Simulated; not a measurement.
# Pb5CoHo, a composed functional: a self-consistent calculation at fixed positions

Program: an electronic-structure code (development build), plane waves with its own PAW datasets. The cell is a known structure type with other elements put in, at an estimated volume. It was generated, and needn't be a real material.

## Input

Lengths are in Å, energies in eV and positions fractional. Keys for the starting density, mixing and convergence are left out.

```yaml
crystal:
  lattice:
    - [4.79773413, 0.0, 0.0]
    - [0.0, 4.79773413, 0.0]
    - [0.0, 0.0, 7.8196631]
  atoms:
    - { symbol: Pb, position: [0.0, 0.5, 0.3051] }
    - { symbol: Pb, position: [0.5, 0.0, 0.3051] }
    - { symbol: Pb, position: [0.0, 0.5, 0.6949] }
    - { symbol: Pb, position: [0.5, 0.0, 0.6949] }
    - { symbol: Co, position: [0.0, 0.0, 0.5] }
    - { symbol: Pb, position: [0.5, 0.5, 0.0] }
    - { symbol: Ho, position: [0.0, 0.0, 0.0] }
kpoints:
  mp_grid: { grid: [4, 4, 3], shift: [0.5, 0.5, 0.0] }
magnetization:
  spin_polarized: false
scf:
  occupations: { method: fermi_dirac }
  lower_state_search: standard
hamiltonian:
  pseudopotentials: { kind: paw }
  xc: { exchange: r2scan, correlation: pbesol }
basis:
  ecutwfc: 500
```

## Result

- Free energy: -76152.4253 eV per cell, -10878.9179 eV per atom (its zero depends on the PAW datasets)
- Energy extrapolated to zero smearing: -76152.1957 eV per cell
- Valence electrons: 108
- k-points at the start of the run: 24 (the crystal's symmetry wasn't imposed)
- Spin: not polarised

Electrons near each atom are the smooth valence density's integral over a sphere (radii in Å: Pb 1.40, Co 1.39, Ho 1.40). The spheres may overlap, only waves up to 11 Å⁻¹ are summed, and the values aren't ionic charges.

| Atom | Electrons |
|---|---|
| Pb 1 | 12.08 |
| Pb 2 | 12.08 |
| Pb 3 | 12.08 |
| Pb 4 | 12.08 |
| Co 5 | 16.48 |
| Pb 6 | 12.10 |
| Ho 7 | 18.86 |

Long-wave Fourier components of the smooth valence density, as its integral over the cell times exp(-iG·r), in electrons:

| h k l | d, Å | Re | Im |
|---|---|---|---|
| 0 0 1 | 7.820 | -1.36 | 0.00 |
| 0 1 0 | 4.798 | 21.5 | 0.00 |
| 1 0 0 | 4.798 | 21.5 | 0.00 |
| 0 1 1 | 4.089 | -8.11 | 0.00 |
| 0 1 -1 | 4.089 | -8.11 | 0.00 |
| 1 0 1 | 4.089 | -8.11 | 0.00 |
| 1 0 -1 | 4.089 | -8.11 | 0.00 |
| 0 0 2 | 3.910 | 10.3 | 0.00 |
| 1 1 0 | 3.393 | 2.65 | 0.00 |
| 1 -1 0 | 3.393 | 2.65 | 0.00 |
| 1 1 1 | 3.112 | 19.3 | 0.00 |
| 1 1 -1 | 3.112 | 19.3 | 0.00 |
| 1 -1 1 | 3.112 | 19.3 | 0.00 |
| 1 -1 -1 | 3.112 | 19.3 | 0.00 |

This state isn't known to be the ground state.
